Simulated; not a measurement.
# K2CdSe2F6, PBEsol: a self-consistent calculation at fixed positions

Program: an electronic-structure code (development build), plane waves with its own PAW datasets. The cell is a known structure type with other elements put in, at an estimated volume. It was generated, and needn't be a real material.

## Input

Lengths are in Å, energies in eV and positions fractional. Keys for the starting density, mixing and convergence are left out.

```yaml
crystal:
  lattice:
    - [5.912577, 0.0, 0.0]
    - [-2.956289, 5.120443, 0.0]
    - [0.0, -3.413625, 6.554633]
  atoms:
    - { symbol: K, position: [0.80396, 0.60782, 0.41178] }
    - { symbol: K, position: [0.19604, 0.39218, 0.58822] }
    - { symbol: Cd, position: [0.0, 0.0, 0.0] }
    - { symbol: Se, position: [0.624, 0.2479, 0.8719] }
    - { symbol: Se, position: [0.376, 0.7521, 0.1281] }
    - { symbol: F, position: [0.74196, 0.01822, 0.76018] }
    - { symbol: F, position: [0.74196, 0.48392, 0.76018] }
    - { symbol: F, position: [0.27626, 0.01822, 0.76018] }
    - { symbol: F, position: [0.25804, 0.98178, 0.23982] }
    - { symbol: F, position: [0.72374, 0.98178, 0.23982] }
    - { symbol: F, position: [0.25804, 0.51608, 0.23982] }
kpoints:
  mp_grid: { grid: [4, 4, 3], shift: [0.0, 0.5, 0.5] }
magnetization:
  spin_polarized: false
scf:
  occupations: { method: gaussian, width: 0.0142 }
  lower_state_search: "off"
hamiltonian:
  pseudopotentials: { kind: paw }
  xc: pbesol
basis:
  ecutwfc: 420
```

## Result

- Free energy: -26858.2313 eV per cell, -2441.6574 eV per atom (its zero depends on the PAW datasets)
- Energy extrapolated to zero smearing: -26858.2306 eV per cell
- Valence electrons: 112
- k-points at the start of the run: 24
- Spin: not polarised

Electrons near each atom are the smooth valence density's integral over a sphere (radii in Å: K 1.40, Cd 1.40, Se 1.40, F 0.96). The spheres may overlap, only waves up to 11 Å⁻¹ are summed, and the values aren't ionic charges.

| Atom | Electrons |
|---|---|
| K 1 | 7.79 |
| K 2 | 7.79 |
| Cd 3 | 18.65 |
| Se 4 | 16.43 |
| Se 5 | 16.43 |
| F 6 | 6.76 |
| F 7 | 6.77 |
| F 8 | 6.76 |
| F 9 | 6.76 |
| F 10 | 6.76 |
| F 11 | 6.77 |

Long-wave Fourier components of the smooth valence density, as its integral over the cell times exp(-iG·r), in electrons:

| h k l | d, Å | Re | Im |
|---|---|---|---|
| 0 0 1 | 6.555 | 28.0 | 0.00 |
| 1 -1 0 | 4.955 | -0.98 | 0.00 |
| 0 1 -1 | 4.955 | -0.94 | 0.00 |
| 1 0 0 | 4.955 | -0.96 | 0.00 |
| 0 1 0 | 4.542 | 18.9 | 0.00 |
| 1 0 -1 | 4.542 | 18.9 | 0.00 |
| 1 -1 1 | 4.542 | 18.8 | 0.00 |
| 1 -1 -1 | 3.546 | -18.1 | 0.00 |
| 0 1 -2 | 3.546 | -18.1 | 0.00 |
| 1 0 1 | 3.546 | -18.2 | 0.00 |
| 0 0 2 | 3.277 | -15.1 | 0.00 |
| 0 1 1 | 3.119 | 44.0 | 0.00 |
| 1 0 -2 | 3.119 | 44.0 | 0.00 |
| 1 -1 2 | 3.119 | 44.0 | 0.00 |

This state isn't known to be the ground state.
